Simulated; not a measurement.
# LiP2, a composed functional: a self-consistent calculation at fixed positions

Program: an electronic-structure code (development build), plane waves with its own PAW datasets. The cell is a known structure type with other elements put in, at an estimated volume. It was generated, and needn't be a real material.

## Input

Lengths are in Å, energies in eV and positions fractional. Keys for the starting density, mixing and convergence are left out.

```yaml
crystal:
  lattice:
    - [2.948303, 1.809051, 0.0]
    - [2.948303, -1.809051, 0.0]
    - [0.002754, 0.0, -4.155498]
  atoms:
    - { symbol: Li, position: [0.0, 0.0, 0.0] }
    - { symbol: P, position: [0.68935, 0.68935, 0.71167] }
    - { symbol: P, position: [0.31065, 0.31065, 0.28833] }
kpoints:
  mp_grid: { grid: [4, 4, 3], shift: [0, 0, 0] }
magnetization:
  spin_polarized: false
scf:
  occupations: { method: gaussian, width: 0.0689 }
hamiltonian:
  pseudopotentials: { kind: paw }
  xc:
    exchange: hjs_pbesol
    correlation: pbesol
    exx: { coeff: 0.202, omega: 0.276 }
basis:
  ecutwfc: 420
```

## Result

The hybrid ran on the mesh above. Its free energy and density were then corrected to a 6×6×4 mesh, by adding the change that a PBEsol run showed between the two meshes.

- Free energy: -1690.2762 eV per cell, -563.4254 eV per atom (its zero depends on the PAW datasets)
- Valence electrons: 13
- k-points at the start of the run: 17
- Spin: not polarised

Electrons near each atom are the smooth valence density's integral over a sphere (radii in Å: Li 1.40, P 1.39). The spheres may overlap, only waves up to 11 Å⁻¹ are summed, and the values aren't ionic charges.

| Atom | Electrons |
|---|---|
| Li 1 | 3.62 |
| P 2 | 4.22 |
| P 3 | 4.22 |

Long-wave Fourier components of the smooth valence density, as its integral over the cell times exp(-iG·r), in electrons:

| h k l | d, Å | Re | Im |
|---|---|---|---|
| 0 0 1 | 4.155 | 0.89 | 0.00 |
| 0 1 0 | 3.084 | 0.58 | 0.00 |
| 1 0 0 | 3.084 | 0.58 | 0.00 |
| 1 1 0 | 2.948 | -0.46 | 0.00 |
| 0 1 1 | 2.477 | 0.08 | 0.00 |
| 1 0 1 | 2.477 | 0.08 | 0.00 |
| 0 1 -1 | 2.476 | 3.59 | 0.00 |
| 1 0 -1 | 2.476 | 3.59 | 0.00 |
| 1 1 1 | 2.405 | 2.97 | 0.00 |
| 1 1 -1 | 2.404 | 0.83 | 0.00 |
| 0 0 2 | 2.078 | 0.74 | 0.00 |
| 1 -1 0 | 1.809 | 1.49 | 0.00 |
| 1 2 0 | 1.727 | 1.24 | 0.00 |
| 2 1 0 | 1.727 | 1.24 | 0.00 |

This state isn't known to be the ground state.
